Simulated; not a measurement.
# O4C4HLi2, r2SCAN: a self-consistent calculation at fixed positions

Program: an electronic-structure code (development build), plane waves with its own PAW datasets. The cell is a crystal's, with a point defect. It was generated, and needn't be a real material.

## Input

Lengths are in Å, energies in eV and positions fractional. Keys for the starting density, mixing and convergence are left out.

```yaml
crystal:
  lattice:
    - [3.359824, 0.157379, 0.000879]
    - [1.201437, 4.899667, 0.03401]
    - [0.523408, 1.733722, 7.402782]
  atoms:
    - { symbol: O, position: [0.947217, 0.821875, 0.725723] }
    - { symbol: O, position: [0.113923, 0.172976, 0.269388] }
    - { symbol: O, position: [0.626711, 0.306533, 0.638235] }
    - { symbol: O, position: [0.361244, 0.743473, 0.372302] }
    - { symbol: C, position: [0.800397, 0.07402, 0.749451] }
    - { symbol: C, position: [0.233584, 0.936672, 0.220487] }
    - { symbol: C, position: [0.935879, 0.121043, 0.912112] }
    - { symbol: C, position: [0.089773, 0.906059, 0.060338] }
    - { symbol: H, position: [0.136226, 0.671274, 0.05734] }
    - { symbol: Li, position: [0.433969, 0.693897, 0.618567] }
    - { symbol: Li, position: [0.541616, 0.358256, 0.362905] }
kpoints:
  mp_grid: { grid: [6, 4, 3], shift: [0.5, 0.0, 0.0] }
magnetization:
  spin_polarized: false
scf:
  occupations: { method: fermi_dirac, width: 0.0769 }
  lower_state_search: "off"
hamiltonian:
  pseudopotentials: { kind: paw }
  xc: r2scan
basis:
  ecutwfc: 500
```

## Result

- Free energy: -3705.1265 eV per cell, -336.8297 eV per atom (its zero depends on the PAW datasets)
- Energy extrapolated to zero smearing: -3705.0828 eV per cell
- Valence electrons: 47
- k-points at the start of the run: 36
- Spin: not polarised

Electrons near each atom are the smooth valence density's integral over a sphere (radii in Å: O 0.95, C 1.06, H 0.66, Li 1.40). The spheres may overlap, only waves up to 11 Å⁻¹ are summed, and the values aren't ionic charges.

| Atom | Electrons |
|---|---|
| O 1 | 5.95 |
| O 2 | 5.96 |
| O 3 | 5.96 |
| O 4 | 5.93 |
| C 5 | 5.53 |
| C 6 | 5.41 |
| C 7 | 4.21 |
| C 8 | 4.63 |
| H 9 | 0.78 |
| Li 10 | 3.97 |
| Li 11 | 3.24 |

Long-wave Fourier components of the smooth valence density, as its integral over the cell times exp(-iG·r), in electrons:

| h k l | d, Å | Re | Im |
|---|---|---|---|
| 0 0 1 | 7.391 | -5.03 | 0.29 |
| 0 1 0 | 4.707 | 10.3 | 0.88 |
| 0 1 1 | 4.466 | 6.45 | -1.05 |
| 0 0 2 | 3.695 | -11.7 | -1.01 |
| 0 1 -1 | 3.609 | 6.29 | 0.20 |
| 0 1 2 | 3.301 | -5.76 | 2.28 |
| 1 0 0 | 3.225 | 3.86 | -3.08 |
| 1 1 0 | 3.082 | 17.5 | -1.67 |
| 1 1 1 | 3.024 | -15.7 | 2.97 |
| 1 0 1 | 2.968 | -3.91 | 0.86 |
| 1 0 -1 | 2.944 | 22.7 | -1.86 |
| 1 1 -1 | 2.693 | 9.19 | -1.89 |
| 0 1 -2 | 2.626 | -4.02 | 1.28 |
| 1 1 2 | 2.582 | 4.34 | -0.97 |

This state isn't known to be the ground state.
